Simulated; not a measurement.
# Rh4Lu4, r2SCAN: a self-consistent calculation at fixed positions

Program: an electronic-structure code (development build), plane waves with its own PAW datasets. The cell is disordered. It was generated, and needn't be a real material.

## Input

Lengths are in Å, energies in eV and positions fractional. Keys for the starting density, mixing and convergence are left out.

```yaml
crystal:
  lattice:
    - [5.225637, -0.253312, 0.202564]
    - [0.668764, 5.207706, -0.783524]
    - [-0.363878, -0.429336, 5.506425]
  atoms:
    - { symbol: Rh, position: [0.592344, 0.653084, 0.55112] }
    - { symbol: Rh, position: [0.154007, 0.564063, 0.467204] }
    - { symbol: Rh, position: [0.896349, 0.404448, 0.752615] }
    - { symbol: Rh, position: [0.384508, 0.953324, 0.03667] }
    - { symbol: Lu, position: [0.332059, 0.141946, 0.633708] }
    - { symbol: Lu, position: [0.53001, 0.476605, 0.076064] }
    - { symbol: Lu, position: [0.927629, 0.912968, 0.835155] }
    - { symbol: Lu, position: [0.773916, 0.095409, 0.334411] }
kpoints:
  mp_grid: { grid: [4, 4, 4], shift: [0.0, 0.5, 0.5] }
magnetization:
  spin_polarized: false
scf:
  occupations: { method: gaussian, width: 0.0119 }
  lower_state_search: "off"
hamiltonian:
  pseudopotentials: { kind: paw }
  xc: r2scan
basis:
  ecutwfc: 500
```

## Result

- Free energy: -84636.6034 eV per cell, -10579.5754 eV per atom (its zero depends on the PAW datasets)
- Energy extrapolated to zero smearing: -84636.6031 eV per cell
- Valence electrons: 168
- k-points at the start of the run: 32
- Spin: not polarised

Electrons near each atom are the smooth valence density's integral over a sphere (radii in Å: Rh 1.40, Lu 1.40). The spheres may overlap, only waves up to 11 Å⁻¹ are summed, and the values aren't ionic charges.

| Atom | Electrons |
|---|---|
| Rh 1 | 16.69 |
| Rh 2 | 16.48 |
| Rh 3 | 16.83 |
| Rh 4 | 16.51 |
| Lu 5 | 23.27 |
| Lu 6 | 23.20 |
| Lu 7 | 23.37 |
| Lu 8 | 23.17 |

Long-wave Fourier components of the smooth valence density, as the integral over the cell of the density times exp(-iG·r), in electrons:

| h k l | d, Å | Re | Im |
|---|---|---|---|
| 0 0 1 | 5.385 | -8.82 | 19.1 |
| 1 0 0 | 5.222 | -12.5 | 11.3 |
| 0 1 0 | 5.152 | 8.80 | -7.36 |
| 0 1 -1 | 4.242 | 8.22 | 1.68 |
| 1 1 0 | 3.801 | 11.0 | 3.41 |
| 1 0 -1 | 3.761 | -18.6 | -16.9 |
| 1 0 1 | 3.736 | 0.30 | 26.1 |
| 1 -1 0 | 3.547 | 12.9 | -3.15 |
| 1 1 -1 | 3.398 | 7.86 | 18.1 |
| 0 1 1 | 3.357 | 1.97 | 11.9 |
| 1 -1 1 | 3.197 | 36.9 | -2.28 |
| 1 1 1 | 2.877 | 34.3 | -30.2 |
| 1 -1 -1 | 2.773 | -10.2 | -29.9 |
| 0 0 2 | 2.692 | 7.61 | -6.97 |

This state isn't known to be the ground state.
